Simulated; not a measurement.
# TaSe2, Hartree-Fock: a self-consistent calculation at fixed positions

Program: an electronic-structure code (development build), plane waves with its own PAW datasets. The cell is a known structure type with other elements put in, then strained and with its atoms displaced. It was generated, and needn't be a real material.

## Input

Lengths are in Å, energies in eV and positions fractional. Keys for the starting density, mixing and convergence are left out.

```yaml
crystal:
  lattice:
    - [-1.752526, 2.968712, 0.006765]
    - [1.598055, -0.062766, 12.024724]
    - [1.738496, 2.960576, -0.036396]
  atoms:
    - { symbol: Ta, position: [0.923887, 0.002473, 0.894784] }
    - { symbol: Se, position: [0.336484, 0.188844, 0.18829] }
    - { symbol: Se, position: [0.169939, 0.80311, 0.365075] }
kpoints:
  mp_grid: { grid: [4, 1, 4], shift: [0, 0, 0] }
magnetization:
  spin_polarized: false
scf:
  occupations: { method: fermi_dirac }
hamiltonian:
  pseudopotentials: { kind: paw }
  xc: hf
basis:
  ecutwfc: 420
```

## Result

The hybrid ran on the mesh above. Its free energy and density were then corrected to a 6×2×6 mesh, by adding the change that a PBE run showed between the two meshes.

- Free energy: -20662.0672 eV per cell, -6887.3557 eV per atom (its zero depends on the PAW datasets)
- Valence electrons: 45
- k-points at the start of the run: 10
- Spin: not polarised

Electrons near each atom are the smooth valence density's integral over a sphere (radii in Å: Ta 1.40, Se 1.40). The spheres may overlap, only waves up to 11 Å⁻¹ are summed, and the values aren't ionic charges.

| Atom | Electrons |
|---|---|
| Ta 1 | 10.35 |
| Se 2 | 14.74 |
| Se 3 | 14.62 |

Long-wave Fourier components of the smooth valence density, as its integral over the cell times exp(-iG·r), in electrons:

| h k l | d, Å | Re | Im |
|---|---|---|---|
| 0 1 0 | 12.043 | 23.2 | 0.04 |
| 0 2 0 | 6.022 | -11.1 | -1.51 |
| 0 3 0 | 4.014 | -13.9 | -2.14 |
| 0 4 0 | 3.011 | 9.03 | -0.10 |
| 1 0 0 | 2.997 | 5.04 | -15.7 |
| 0 0 1 | 2.988 | 1.76 | -14.2 |
| 1 -1 0 | 2.985 | 4.66 | -13.6 |
| 0 1 1 | 2.969 | 2.36 | -13.0 |
| 1 0 1 | 2.965 | -18.5 | 9.49 |
| 1 -1 1 | 2.885 | -4.22 | 6.83 |
| 1 1 1 | 2.872 | -5.34 | 6.49 |
| 1 1 0 | 2.837 | 5.03 | 5.98 |
| 0 1 -1 | 2.836 | 5.24 | -7.69 |
| 1 -2 0 | 2.807 | 5.45 | 9.48 |

This state isn't known to be the ground state.
